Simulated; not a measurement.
# Ta2O7SrLi2, a composed functional: a self-consistent calculation at fixed positions

Program: an electronic-structure code (development build), plane waves with its own PAW datasets. The cell is disordered. It was generated, and needn't be a real material.

## Input

Lengths are in Å, energies in eV and positions fractional. Keys for the starting density, mixing and convergence are left out.

```yaml
crystal:
  lattice:
    - [5.159372, -0.217754, -0.271604]
    - [-0.539489, 5.147694, -0.095167]
    - [-0.260951, 0.057556, 5.411225]
  atoms:
    - { symbol: Ta, position: [0.526042, 0.145906, 0.090485] }
    - { symbol: Ta, position: [0.146823, 0.050915, 0.646685] }
    - { symbol: O, position: [0.569727, 0.172407, 0.520014] }
    - { symbol: O, position: [0.86949, 0.963088, 0.954174] }
    - { symbol: O, position: [0.408767, 0.742275, 0.879078] }
    - { symbol: O, position: [0.137856, 0.495371, 0.641648] }
    - { symbol: O, position: [0.429341, 0.425155, 0.597546] }
    - { symbol: O, position: [0.617829, 0.949887, 0.733985] }
    - { symbol: Sr, position: [0.070528, 0.463906, 0.087522] }
    - { symbol: O, position: [0.865936, 0.316272, 0.462981] }
    - { symbol: Li, position: [0.79203, 0.627966, 0.664518] }
    - { symbol: Li, position: [0.442497, 0.769439, 0.412137] }
kpoints:
  mp_grid: { grid: [4, 4, 4], shift: [0.0, 0.5, 0.5] }
magnetization:
  spin_polarized: false
scf:
  occupations: { method: fermi_dirac, width: 0.1407 }
  lower_state_search: "off"
hamiltonian:
  pseudopotentials: { kind: paw }
  xc: { exchange: r2scan, correlation: pbesol }
basis:
  ecutwfc: 500
```

## Result

- Free energy: -27853.3668 eV per cell, -2321.1139 eV per atom (its zero depends on the PAW datasets)
- Energy extrapolated to zero smearing: -27853.1428 eV per cell
- Valence electrons: 84
- k-points at the start of the run: 32
- Spin: not polarised

Electrons near each atom are the smooth valence density's integral over a sphere (radii in Å: Ta 1.40, O 0.95, Sr 1.40, Li 1.40). The spheres may overlap, only waves up to 11 Å⁻¹ are summed, and the values aren't ionic charges.

| Atom | Electrons |
|---|---|
| Ta 1 | 11.00 |
| Ta 2 | 10.96 |
| O 3 | 5.70 |
| O 4 | 5.62 |
| O 5 | 5.61 |
| O 6 | 5.65 |
| O 7 | 5.64 |
| O 8 | 5.66 |
| Sr 9 | 8.21 |
| O 10 | 5.65 |
| Li 11 | 3.43 |
| Li 12 | 3.25 |

Long-wave Fourier components of the smooth valence density, as its integral over the cell times exp(-iG·r), in electrons:

| h k l | d, Å | Re | Im |
|---|---|---|---|
| 0 0 1 | 5.389 | -4.21 | 17.0 |
| 0 1 0 | 5.121 | 7.24 | -12.5 |
| 1 0 0 | 5.090 | -6.28 | -3.59 |
| 1 -1 0 | 3.906 | -11.4 | 6.99 |
| 1 0 -1 | 3.905 | -5.44 | 2.05 |
| 0 1 -1 | 3.746 | 12.1 | 2.48 |
| 0 1 1 | 3.680 | -0.93 | 12.4 |
| 1 0 1 | 3.525 | 4.18 | 1.67 |
| 1 1 0 | 3.372 | -5.18 | 7.24 |
| 1 -1 -1 | 3.265 | 2.22 | -4.70 |
| 1 -1 1 | 3.069 | -7.06 | 13.0 |
| 1 1 -1 | 2.967 | -6.43 | 5.62 |
| 1 1 1 | 2.762 | -2.68 | 7.18 |
| 0 0 2 | 2.695 | 10.7 | -15.6 |

This state isn't known to be the ground state.
